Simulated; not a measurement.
# Ag2AsKGa4, PBE: a self-consistent calculation at fixed positions

Program: an electronic-structure code (development build), plane waves with its own PAW datasets. The cell is a known structure type with other elements put in, then strained and with its atoms displaced. It was generated, and needn't be a real material.

## Input

Lengths are in Å, energies in eV and positions fractional. Keys for the starting density, mixing and convergence are left out.

```yaml
crystal:
  lattice:
    - [-3.134384, 3.185566, 3.802052]
    - [3.209467, -3.24341, 3.912861]
    - [3.13941, 3.248436, -3.850272]
  atoms:
    - { symbol: Ag, position: [0.259326, 0.735043, 0.502417] }
    - { symbol: Ag, position: [0.724854, 0.249547, 0.475331] }
    - { symbol: As, position: [0.987974, 0.968477, 0.996762] }
    - { symbol: K, position: [0.549478, 0.52179, 0.030272] }
    - { symbol: Ga, position: [0.028447, 0.669893, 0.987002] }
    - { symbol: Ga, position: [0.307824, 0.297294, 0.341453] }
    - { symbol: Ga, position: [0.702012, 0.051201, 0.022417] }
    - { symbol: Ga, position: [0.959931, 0.952973, 0.653096] }
kpoints:
  mp_grid: { grid: [4, 4, 4], shift: [0.0, 0.5, 0.5] }
magnetization:
  spin_polarized: false
scf:
  occupations: { method: fermi_dirac }
  lower_state_search: "off"
hamiltonian:
  pseudopotentials: { kind: paw }
  xc: pbe
basis:
  ecutwfc: 420
```

## Result

- Free energy: -36694.3746 eV per cell, -4586.7968 eV per atom (its zero depends on the PAW datasets)
- Energy extrapolated to zero smearing: -36694.3291 eV per cell
- Valence electrons: 114
- k-points at the start of the run: 32
- Spin: not polarised

Electrons near each atom are the smooth valence density's integral over a sphere (radii in Å: Ag 1.40, As 1.40, K 1.40, Ga 1.40). The spheres may overlap, only waves up to 11 Å⁻¹ are summed, and the values aren't ionic charges.

| Atom | Electrons |
|---|---|
| Ag 1 | 18.21 |
| Ag 2 | 18.30 |
| As 3 | 16.55 |
| K 4 | 7.96 |
| Ga 5 | 13.12 |
| Ga 6 | 12.79 |
| Ga 7 | 13.03 |
| Ga 8 | 12.67 |

Long-wave Fourier components of the smooth valence density, as its integral over the cell times exp(-iG·r), in electrons:

| h k l | d, Å | Re | Im |
|---|---|---|---|
| 0 1 -1 | 4.977 | 23.5 | 2.40 |
| 0 1 0 | 4.949 | 16.7 | 2.22 |
| 1 0 0 | 4.904 | 17.0 | 3.92 |
| 1 0 -1 | 4.855 | 19.4 | 0.63 |
| 0 0 1 | 4.523 | -2.90 | -4.05 |
| 1 -1 0 | 4.515 | -3.76 | -3.51 |
| 1 1 -1 | 3.857 | -17.5 | 0.21 |
| 1 -1 1 | 3.217 | 20.8 | -0.17 |
| 1 -1 -1 | 3.174 | 18.6 | -2.47 |
| 0 2 -1 | 2.968 | 41.1 | -25.6 |
| 1 1 0 | 2.939 | 36.7 | 30.7 |
| 1 1 -2 | 2.930 | 36.4 | 28.2 |
| 2 0 -1 | 2.897 | 37.8 | -27.4 |
| 1 -2 1 | 2.707 | -6.14 | 16.9 |

This state isn't known to be the ground state.
